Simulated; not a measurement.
# Pa2O4, PBEsol with spin-orbit coupling: a self-consistent calculation at fixed positions

Program: an electronic-structure code (development build), plane waves with its own PAW datasets. The cell is strained, with displaced atoms. It was generated, and needn't be a real material.

## Input

Lengths are in Å, energies in eV and positions fractional. Keys for the starting density, mixing and convergence are left out.

```yaml
crystal:
  lattice:
    - [-2.696947, 0.003443, 2.677742]
    - [2.737299, 0.001272, 2.718094]
    - [-0.002171, 5.396057, 0.004715]
  atoms:
    - { symbol: Pa, position: [0.977532, 0.009091, 0.996123] }
    - { symbol: Pa, position: [0.494559, 0.497912, 0.492836] }
    - { symbol: O, position: [0.986816, 0.491136, 0.258774] }
    - { symbol: O, position: [0.551442, 0.035603, 0.747624] }
    - { symbol: O, position: [0.99333, 0.485151, 0.721931] }
    - { symbol: O, position: [0.506544, 0.005734, 0.245014] }
kpoints:
  mp_grid: { grid: [5, 5, 4], shift: [0.0, 0.0, 0.5] }
magnetization:
  noncollinear: true
  spin_orbit: true
scf:
  occupations: { method: fermi_dirac }
hamiltonian:
  pseudopotentials: { kind: paw_fr }
  xc: pbesol
basis:
  ecutwfc: 420
```

## Result

- Free energy: -29342.6888 eV per cell, -4890.4481 eV per atom (its zero depends on the PAW datasets)
- Energy extrapolated to zero smearing: -29342.6097 eV per cell
- Valence electrons: 50
- k-points at the start of the run: 50
- Spin: spinor wavefunctions, with every site's spin moment under 0.01 μB

Electrons near each atom are the smooth valence density's integral over a sphere (radii in Å: Pa 1.40, O 0.95). The spheres may overlap, only waves up to 11 Å⁻¹ are summed, and the values aren't ionic charges.

| Atom | Electrons |
|---|---|
| Pa 1 | 9.91 |
| Pa 2 | 9.93 |
| O 3 | 5.76 |
| O 4 | 5.79 |
| O 5 | 5.76 |
| O 6 | 5.76 |

Long-wave Fourier components of the smooth valence density, as the integral over the cell of the density times exp(-iG·r), in electrons:

| h k l | d, Å | Re | Im |
|---|---|---|---|
| 0 0 1 | 5.396 | -1.16 | -0.26 |
| 0 1 0 | 3.857 | -0.14 | -2.54 |
| 1 0 0 | 3.800 | 0.17 | 3.16 |
| 0 1 1 | 3.139 | 12.5 | 0.20 |
| 0 1 -1 | 3.137 | 10.4 | -0.44 |
| 1 0 1 | 3.110 | 7.83 | 1.36 |
| 1 0 -1 | 3.104 | 10.0 | 0.29 |
| 1 -1 0 | 2.717 | -8.90 | 1.43 |
| 0 0 2 | 2.698 | -8.58 | -0.82 |
| 1 1 0 | 2.698 | -8.18 | 1.88 |
| 1 -1 1 | 2.428 | 0.10 | 0.53 |
| 1 -1 -1 | 2.426 | 1.45 | 0.50 |
| 1 1 1 | 2.415 | -0.90 | 0.74 |
| 1 1 -1 | 2.411 | 2.52 | -0.31 |

This state isn't known to be the ground state.
